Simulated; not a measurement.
# AuBi2Te4, r2SCAN: a self-consistent calculation at fixed positions

Program: an electronic-structure code (development build), plane waves with its own PAW datasets. The cell is a known structure type with other elements put in, at an estimated volume. It was generated, and needn't be a real material.

## Input

Lengths are in Å, energies in eV and positions fractional. Keys for the starting density, mixing and convergence are left out.

```yaml
crystal:
  lattice:
    - [2.164185, 3.748475, 0.0]
    - [-2.164185, 3.748475, 0.0]
    - [0.0, -2.498983, 13.62]
  atoms:
    - { symbol: Au, position: [0.0, 0.0, 0.0] }
    - { symbol: Bi, position: [0.4249, 0.4249, 0.2747] }
    - { symbol: Bi, position: [0.5751, 0.5751, 0.7253] }
    - { symbol: Te, position: [0.1333, 0.1333, 0.3999] }
    - { symbol: Te, position: [0.8667, 0.8667, 0.6001] }
    - { symbol: Te, position: [0.2944, 0.2944, 0.8832] }
    - { symbol: Te, position: [0.7056, 0.7056, 0.1168] }
kpoints:
  mp_grid: { grid: [5, 5, 2], shift: [0.5, 0.5, 0.0] }
magnetization:
  spin_polarized: false
scf:
  occupations: { method: fermi_dirac }
  lower_state_search: "off"
hamiltonian:
  pseudopotentials: { kind: paw }
  xc: r2scan
basis:
  ecutwfc: 500
```

## Result

- Free energy: -65965.7903 eV per cell, -9423.6843 eV per atom (its zero depends on the PAW datasets)
- Energy extrapolated to zero smearing: -65965.7169 eV per cell
- Valence electrons: 113
- k-points at the start of the run: 18
- Spin: not polarised

Electrons near each atom are the smooth valence density's integral over a sphere (radii in Å: Au 1.40, Bi 1.40, Te 1.40). The spheres may overlap, only waves up to 11 Å⁻¹ are summed, and the values aren't ionic charges.

| Atom | Electrons |
|---|---|
| Au 1 | 17.73 |
| Bi 2 | 12.70 |
| Bi 3 | 12.70 |
| Te 4 | 14.06 |
| Te 5 | 14.06 |
| Te 6 | 14.03 |
| Te 7 | 14.03 |

Long-wave Fourier components of the smooth valence density, as its integral over the cell times exp(-iG·r), in electrons:

| h k l | d, Å | Re | Im |
|---|---|---|---|
| 0 0 1 | 13.620 | 12.0 | 0.00 |
| 0 0 2 | 6.810 | 4.28 | 0.00 |
| 0 0 3 | 4.540 | 18.0 | 0.00 |
| 1 0 0 | 3.733 | 5.46 | 0.00 |
| 0 1 0 | 3.733 | 5.46 | 0.00 |
| 1 1 -1 | 3.733 | 5.46 | 0.00 |
| 1 0 -1 | 3.687 | 3.89 | 0.00 |
| 0 1 -1 | 3.687 | 3.89 | 0.00 |
| 1 1 0 | 3.687 | 3.89 | 0.00 |
| 1 0 1 | 3.519 | -3.90 | 0.00 |
| 0 1 1 | 3.519 | -3.90 | 0.00 |
| 1 1 -2 | 3.519 | -3.89 | 0.00 |
| 1 0 -2 | 3.407 | -5.31 | 0.00 |
| 0 1 -2 | 3.407 | -5.31 | 0.00 |

This state isn't known to be the ground state.
